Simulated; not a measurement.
# Y2S4Rb2, a composed functional: a self-consistent calculation at fixed positions

Program: an electronic-structure code (development build), plane waves with its own PAW datasets. The cell is disordered. It was generated, and needn't be a real material.

## Input

Lengths are in Å, energies in eV and positions fractional. Keys for the starting density, mixing and convergence are left out.

```yaml
crystal:
  lattice:
    - [5.726987, 0.267235, 0.520384]
    - [-1.005692, 6.301002, -0.147483]
    - [-1.247859, 0.057622, 6.218293]
  atoms:
    - { symbol: "Y", position: [0.363862, 0.784186, 0.111344] }
    - { symbol: "Y", position: [0.428735, 0.283959, 0.319166] }
    - { symbol: S, position: [0.369929, 0.139489, 0.748313] }
    - { symbol: S, position: [0.950858, 0.23088, 0.432106] }
    - { symbol: S, position: [0.97788, 0.465653, 0.073073] }
    - { symbol: S, position: [0.496844, 0.504451, 0.800059] }
    - { symbol: Rb, position: [0.887512, 0.70828, 0.443263] }
    - { symbol: Rb, position: [0.868703, 0.036982, 0.903939] }
kpoints:
  mp_grid: { grid: [3, 3, 3], shift: [0.5, 0.5, 0.5] }
magnetization:
  spin_polarized: false
scf:
  occupations: { method: gaussian, width: 0.0553 }
  lower_state_search: "off"
hamiltonian:
  pseudopotentials: { kind: paw }
  xc:
    exchange: { pbe: { weight: 1.0, kappa: 0.492, mu: 0.2787 } }
    correlation: lyp
basis:
  ecutwfc: 420
```

## Result

- Free energy: -17958.8063 eV per cell, -2244.8508 eV per atom (its zero depends on the PAW datasets)
- Energy extrapolated to zero smearing: -17958.8021 eV per cell
- Valence electrons: 64
- k-points at the start of the run: 14
- Spin: not polarised

Electrons near each atom are the smooth valence density's integral over a sphere (radii in Å: Y 1.40, S 1.32, Rb 1.40). The spheres may overlap, only waves up to 11 Å⁻¹ are summed, and the values aren't ionic charges.

| Atom | Electrons |
|---|---|
| Y 1 | 8.81 |
| Y 2 | 8.76 |
| S 3 | 5.21 |
| S 4 | 5.23 |
| S 5 | 5.22 |
| S 6 | 5.16 |
| Rb 7 | 7.51 |
| Rb 8 | 7.52 |

Long-wave Fourier components of the smooth valence density, as the integral over the cell of the density times exp(-iG·r), in electrons:

| h k l | d, Å | Re | Im |
|---|---|---|---|
| 0 1 0 | 6.341 | -1.07 | -4.62 |
| 0 0 1 | 6.306 | 3.59 | -6.55 |
| 1 0 0 | 5.688 | -1.76 | -1.96 |
| 1 -1 0 | 4.491 | 3.17 | -1.80 |
| 0 1 1 | 4.484 | 4.41 | 9.72 |
| 1 0 -1 | 4.464 | 0.77 | -3.13 |
| 0 1 -1 | 4.460 | 0.69 | 0.48 |
| 1 0 1 | 4.018 | -6.29 | -3.73 |
| 1 1 0 | 4.017 | 0.49 | 2.69 |
| 1 -1 -1 | 3.819 | -5.72 | 3.50 |
| 1 -1 1 | 3.517 | -9.11 | 15.3 |
| 1 1 -1 | 3.503 | 7.77 | -8.15 |
| 1 1 1 | 3.284 | 7.02 | -1.46 |
| 0 2 0 | 3.171 | -7.28 | -2.60 |

This state isn't known to be the ground state.
